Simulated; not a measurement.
# Sr3S3As, a composed functional: a self-consistent calculation at fixed positions

Program: an electronic-structure code (development build), plane waves with its own PAW datasets. The cell is a known structure type with other elements put in, then strained and with its atoms displaced. It was generated, and needn't be a real material.

## Input

Lengths are in Å, energies in eV and positions fractional. Keys for the starting density, mixing and convergence are left out.

```yaml
crystal:
  lattice:
    - [4.940871, 2.797972, 2.336347]
    - [-4.978241, 2.824381, 2.382515]
    - [0.004187, -5.633441, 2.37278]
  atoms:
    - { symbol: Sr, position: [0.211458, 0.204746, 0.598356] }
    - { symbol: Sr, position: [0.588033, 0.210363, 0.202545] }
    - { symbol: Sr, position: [0.209171, 0.588541, 0.207841] }
    - { symbol: S, position: [0.657361, 0.658006, 0.035223] }
    - { symbol: S, position: [0.048913, 0.652095, 0.66198] }
    - { symbol: S, position: [0.661299, 0.038904, 0.665784] }
    - { symbol: As, position: [0.746157, 0.753552, 0.74383] }
kpoints:
  mp_grid: { grid: [4, 4, 4], shift: [0.5, 0.0, 0.0] }
magnetization:
  spin_polarized: false
scf:
  occupations: { method: fermi_dirac }
  lower_state_search: "off"
hamiltonian:
  pseudopotentials: { kind: paw }
  xc:
    exchange: { pbe: { weight: 1.0, kappa: 0.554, mu: 0.2701 } }
    correlation: pbe
basis:
  ecutwfc: 420
```

## Result

- Free energy: -18299.1743 eV per cell, -2614.1678 eV per atom (its zero depends on the PAW datasets)
- Energy extrapolated to zero smearing: -18299.1222 eV per cell
- Valence electrons: 63
- k-points at the start of the run: 32
- Spin: not polarised

Electrons near each atom are the smooth valence density's integral over a sphere (radii in Å: Sr 1.40, S 1.32, As 1.40). The spheres may overlap, only waves up to 11 Å⁻¹ are summed, and the values aren't ionic charges.

| Atom | Electrons |
|---|---|
| Sr 1 | 8.01 |
| Sr 2 | 8.00 |
| Sr 3 | 8.00 |
| S 4 | 5.41 |
| S 5 | 5.35 |
| S 6 | 5.46 |
| As 7 | 14.49 |

Long-wave Fourier components of the smooth valence density, as its integral over the cell times exp(-iG·r), in electrons:

| h k l | d, Å | Re | Im |
|---|---|---|---|
| 0 1 0 | 5.482 | -2.98 | 9.29 |
| 0 0 1 | 5.439 | -2.79 | 10.1 |
| 1 0 0 | 5.428 | -3.64 | 8.99 |
| 1 -1 0 | 4.959 | 7.27 | 0.66 |
| 0 1 -1 | 4.907 | 7.20 | -1.35 |
| 1 0 -1 | 4.885 | 6.98 | 0.02 |
| 1 -1 -1 | 3.671 | -0.35 | -16.9 |
| 1 -1 1 | 3.658 | -1.73 | 16.7 |
| 1 1 -1 | 3.623 | -0.42 | 17.2 |
| 0 1 1 | 3.285 | -14.8 | 9.78 |
| 1 0 1 | 3.269 | -14.9 | 9.48 |
| 1 1 0 | 3.265 | -14.8 | 10.0 |
| 1 -2 0 | 2.963 | 5.04 | -8.65 |
| 0 2 -1 | 2.939 | 3.50 | 8.52 |

This state isn't known to be the ground state.
